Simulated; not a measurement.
# NaRhRb2F6, r2SCAN: a self-consistent calculation at fixed positions

Program: an electronic-structure code (development build), plane waves with its own PAW datasets. The cell is strained, with displaced atoms. It was generated, and needn't be a real material.

## Input

Lengths are in Å, energies in eV and positions fractional. Keys for the starting density, mixing and convergence are left out.

```yaml
crystal:
  lattice:
    - [0.107514, 4.244209, 4.312481]
    - [4.530379, -0.003026, 4.423021]
    - [4.47184, 4.296209, 0.055513]
  atoms:
    - { symbol: Na, position: [0.465244, 0.524658, 0.50564] }
    - { symbol: Rh, position: [0.989216, 0.993688, 0.031126] }
    - { symbol: Rb, position: [0.266846, 0.252891, 0.226355] }
    - { symbol: Rb, position: [0.75775, 0.747933, 0.734714] }
    - { symbol: F, position: [0.75532, 0.223299, 0.236031] }
    - { symbol: F, position: [0.286735, 0.746466, 0.257146] }
    - { symbol: F, position: [0.226554, 0.767716, 0.779148] }
    - { symbol: F, position: [0.762808, 0.260437, 0.754496] }
    - { symbol: F, position: [0.255737, 0.182564, 0.771897] }
    - { symbol: F, position: [0.806106, 0.753707, 0.201513] }
kpoints:
  mp_grid: { grid: [4, 4, 4], shift: [0.0, 0.5, 0.5] }
magnetization:
  spin_polarized: false
scf:
  occupations: { method: cold, width: 0.0855 }
  lower_state_search: "off"
hamiltonian:
  pseudopotentials: { kind: paw }
  xc: r2scan
basis:
  ecutwfc: 500
```

## Result

- Free energy: -19325.8725 eV per cell, -1932.5873 eV per atom (its zero depends on the PAW datasets)
- Energy extrapolated to zero smearing: -19325.8725 eV per cell
- Valence electrons: 86
- k-points at the start of the run: 32
- Spin: not polarised

Electrons near each atom are the smooth valence density's integral over a sphere (radii in Å: Na 1.40, Rh 1.40, Rb 1.40, F 0.96). The spheres may overlap, only waves up to 11 Å⁻¹ are summed, and the values aren't ionic charges.

| Atom | Electrons |
|---|---|
| Na 1 | 8.72 |
| Rh 2 | 16.38 |
| Rb 3 | 7.46 |
| Rb 4 | 7.45 |
| F 5 | 6.74 |
| F 6 | 6.72 |
| F 7 | 6.70 |
| F 8 | 6.67 |
| F 9 | 6.73 |
| F 10 | 6.77 |

Long-wave Fourier components of the smooth valence density, as its integral over the cell times exp(-iG·r), in electrons:

| h k l | d, Å | Re | Im |
|---|---|---|---|
| 0 1 0 | 5.089 | 10.1 | 2.42 |
| 1 1 1 | 5.082 | 10.3 | -1.04 |
| 0 0 1 | 5.002 | 10.7 | -2.16 |
| 1 0 0 | 4.921 | 8.03 | -0.97 |
| 0 1 1 | 4.445 | 21.2 | -1.87 |
| 1 1 0 | 4.337 | 22.0 | 1.58 |
| 1 0 1 | 4.271 | 21.2 | 0.31 |
| 1 2 1 | 3.165 | 16.8 | -7.44 |
| 1 1 2 | 3.098 | 15.1 | 3.18 |
| 0 1 -1 | 3.063 | 15.5 | 0.12 |
| 1 -1 0 | 3.062 | 13.9 | -0.97 |
| 1 0 -1 | 3.047 | 15.3 | 3.16 |
| 2 1 1 | 3.024 | 15.7 | 7.28 |
| 1 2 2 | 2.698 | -0.14 | -0.82 |

This state isn't known to be the ground state.
